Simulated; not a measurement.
# Hg2Na, HSE06: a self-consistent calculation at fixed positions

Program: an electronic-structure code (development build), plane waves with its own PAW datasets. The cell is strained, with displaced atoms. It was generated, and needn't be a real material.

## Input

Lengths are in Å, energies in eV and positions fractional. Keys for the starting density, mixing and convergence are left out.

```yaml
crystal:
  lattice:
    - [2.610535, 4.456876, -0.057096]
    - [-2.528495, 4.40951, -0.035474]
    - [-0.013889, -0.034331, 3.322496]
  atoms:
    - { symbol: Hg, position: [0.328815, 0.347811, 0.506893] }
    - { symbol: Hg, position: [0.694391, 0.66337, 0.423383] }
    - { symbol: Na, position: [0.033402, 0.982833, 0.966507] }
kpoints:
  mp_grid: { grid: [2, 2, 3], shift: [0, 0, 0] }
magnetization:
  spin_polarized: false
scf:
  occupations: { method: fermi_dirac }
hamiltonian:
  pseudopotentials: { kind: paw }
  xc: hse06
basis:
  ecutwfc: 420
```

## Result

The hybrid ran on the mesh above. Its free energy and density were then corrected to a 4×4×5 mesh, by adding the change that a PBE run showed between the two meshes.

- Free energy: -29120.6636 eV per cell, -9706.8879 eV per atom (its zero depends on the PAW datasets)
- Valence electrons: 49
- k-points at the start of the run: 8
- Spin: not polarised

Electrons near each atom are the smooth valence density's integral over a sphere (radii in Å: Hg 1.40, Na 1.40). The spheres may overlap, only waves up to 11 Å⁻¹ are summed, and the values aren't ionic charges.

| Atom | Electrons |
|---|---|
| Hg 1 | 18.57 |
| Hg 2 | 18.56 |
| Na 3 | 8.24 |

Long-wave Fourier components of the smooth valence density, as its integral over the cell times exp(-iG·r), in electrons:

| h k l | d, Å | Re | Im |
|---|---|---|---|
| 1 0 0 | 4.481 | -5.69 | -0.63 |
| 1 1 0 | 4.432 | -9.56 | 1.08 |
| 0 1 0 | 4.410 | -9.92 | 1.43 |
| 0 0 1 | 3.322 | -18.7 | -4.23 |
| 1 0 -1 | 2.691 | 9.23 | -3.62 |
| 1 1 -1 | 2.685 | 21.9 | -7.31 |
| 0 1 -1 | 2.658 | 13.0 | -2.40 |
| 0 1 1 | 2.649 | 22.3 | 5.00 |
| 1 0 1 | 2.647 | 20.2 | 2.06 |
| 1 1 1 | 2.632 | 12.9 | 1.42 |
| 2 1 0 | 2.582 | 27.0 | -5.76 |
| 1 -1 0 | 2.569 | 27.1 | -2.73 |
| 1 2 0 | 2.541 | 27.2 | -3.01 |
| 2 0 0 | 2.241 | -6.77 | -0.59 |

This state isn't known to be the ground state.
